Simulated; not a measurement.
# Si2NdCo2, PBEsol: a self-consistent calculation at fixed positions

Program: an electronic-structure code (development build), plane waves with its own PAW datasets. The cell is a slab in vacuum. It was generated, and needn't be a real material.

## Input

Lengths are in Å, energies in eV and positions fractional. Keys for the starting density, mixing and convergence are left out.

```yaml
crystal:
  lattice:
    - [5.57142, 0.0, 0.0]
    - [-1.231266, 3.7018, 0.0]
    - [0.0, 0.0, 19.82277588]
  atoms:
    - { symbol: Si, position: [0.00647, 0.550636, 0.55414109] }
    - { symbol: Si, position: [0.345279, 0.738484, 0.49481859] }
    - { symbol: Nd, position: [0.010048, 0.069946, 0.42879968] }
    - { symbol: Co, position: [0.615585, 0.27561, 0.46892769] }
    - { symbol: Co, position: [0.750004, 0.89701, 0.57120032] }
kpoints:
  mp_grid: { grid: [4, 5, 1], shift: [0.0, 0.5, 0.0] }
magnetization:
  spin_polarized: false
scf:
  occupations: { method: gaussian, width: 0.0487 }
  lower_state_search: "off"
hamiltonian:
  pseudopotentials: { kind: paw }
  xc: pbesol
efield:
  axis: 3
  dipole_correction: true
basis:
  ecutwfc: 420
```

## Result

- Free energy: -18659.0399 eV per cell, -3731.8080 eV per atom (its zero depends on the PAW datasets)
- Energy extrapolated to zero smearing: -18659.0167 eV per cell
- Valence electrons: 56
- k-points at the start of the run: 11
- Spin: not polarised

Electrons near each atom are the smooth valence density's integral over a sphere (radii in Å: Si 1.40, Nd 1.40, Co 1.39). The spheres may overlap, only waves up to 11 Å⁻¹ are summed, and the values aren't ionic charges.

| Atom | Electrons |
|---|---|
| Si 1 | 3.45 |
| Si 2 | 3.59 |
| Nd 3 | 11.59 |
| Co 4 | 16.53 |
| Co 5 | 16.35 |

Long-wave Fourier components of the smooth valence density, as its integral over the cell times exp(-iG·r), in electrons:

| h k l | d, Å | Re | Im |
|---|---|---|---|
| 0 0 1 | 19.823 | -51.7 | -0.68 |
| 0 0 2 | 9.911 | 40.1 | 1.43 |
| 0 0 3 | 6.608 | -24.4 | -2.43 |
| 1 0 0 | 5.287 | 0.14 | 22.4 |
| 1 0 1 | 5.108 | -3.95 | -21.8 |
| 1 0 -1 | 5.108 | 5.72 | -19.5 |
| 0 0 4 | 4.956 | 8.49 | 3.92 |
| 1 0 2 | 4.665 | 4.73 | 17.6 |
| 1 0 -2 | 4.665 | -11.8 | 14.4 |
| 1 0 3 | 4.128 | -2.52 | -10.3 |
| 1 0 -3 | 4.128 | 16.1 | -8.50 |
| 0 0 5 | 3.965 | 4.46 | -6.00 |
| 0 1 0 | 3.702 | 14.5 | -6.66 |
| 0 1 1 | 3.639 | -20.4 | 8.38 |

This state isn't known to be the ground state.
